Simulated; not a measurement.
# BrFe5, a composed functional: a self-consistent calculation at fixed positions

Program: an electronic-structure code (development build), plane waves with its own PAW datasets. The cell is a known structure type with other elements put in, at an estimated volume. It was generated, and needn't be a real material.

## Input

Lengths are in Å, energies in eV and positions fractional. Keys for the starting density, mixing and convergence are left out.

```yaml
crystal:
  lattice:
    - [2.509854, 4.347193, 0.0]
    - [-2.509854, 4.347193, 0.0]
    - [0.0, 0.0, 4.232144]
  atoms:
    - { symbol: Br, position: [0.0, 0.0, 0.0] }
    - { symbol: Fe, position: [0.3333, 0.3334, 0.0] }
    - { symbol: Fe, position: [0.6666, 0.6667, 0.0] }
    - { symbol: Fe, position: [0.5, 0.5, 0.5] }
    - { symbol: Fe, position: [0.5, 0.0, 0.5] }
    - { symbol: Fe, position: [0.0, 0.5, 0.5] }
kpoints:
  mp_grid: { grid: [3, 3, 3], shift: [0, 0, 0] }
magnetization:
  spin_polarized: false
scf:
  occupations: { method: gaussian, width: 0.0196 }
hamiltonian:
  pseudopotentials: { kind: paw }
  xc:
    exchange: pbe
    correlation: pbe
    exx: { coeff: 0.462, omega: 0.284 }
basis:
  ecutwfc: 420
```

## Result

The hybrid ran on the mesh above. Its free energy and density were then corrected to a 4×4×4 mesh, by adding the change that a PBE run showed between the two meshes.

- Free energy: -25160.6603 eV per cell, -4193.4434 eV per atom (its zero depends on the PAW datasets)
- Valence electrons: 87
- k-points at the start of the run: 8
- Spin: not polarised

Electrons near each atom are the smooth valence density's integral over a sphere (radii in Å: Br 1.40, Fe 1.40). The spheres may overlap, only waves up to 11 Å⁻¹ are summed, and the values aren't ionic charges.

| Atom | Electrons |
|---|---|
| Br 1 | 6.03 |
| Fe 2 | 15.54 |
| Fe 3 | 15.54 |
| Fe 4 | 15.64 |
| Fe 5 | 15.66 |
| Fe 6 | 15.66 |

Long-wave Fourier components of the smooth valence density, as its integral over the cell times exp(-iG·r), in electrons:

| h k l | d, Å | Re | Im |
|---|---|---|---|
| 0 1 0 | 4.347 | -22.5 | 0.00 |
| 1 0 0 | 4.347 | -22.5 | 0.00 |
| 1 1 0 | 4.347 | -22.4 | 0.00 |
| 0 0 1 | 4.232 | -8.78 | 0.00 |
| 0 1 1 | 3.032 | 2.94 | 0.00 |
| 0 1 -1 | 3.032 | 2.94 | 0.00 |
| 1 0 1 | 3.032 | 2.94 | 0.00 |
| 1 0 -1 | 3.032 | 2.94 | 0.00 |
| 1 1 1 | 3.032 | 3.12 | 0.00 |
| 1 1 -1 | 3.032 | 3.12 | 0.00 |
| 1 -1 0 | 2.510 | 12.5 | 0.01 |
| 1 2 0 | 2.510 | 12.4 | -0.01 |
| 2 1 0 | 2.510 | 12.4 | 0.01 |
| 0 2 0 | 2.174 | 19.5 | 0.01 |

This state isn't known to be the ground state.
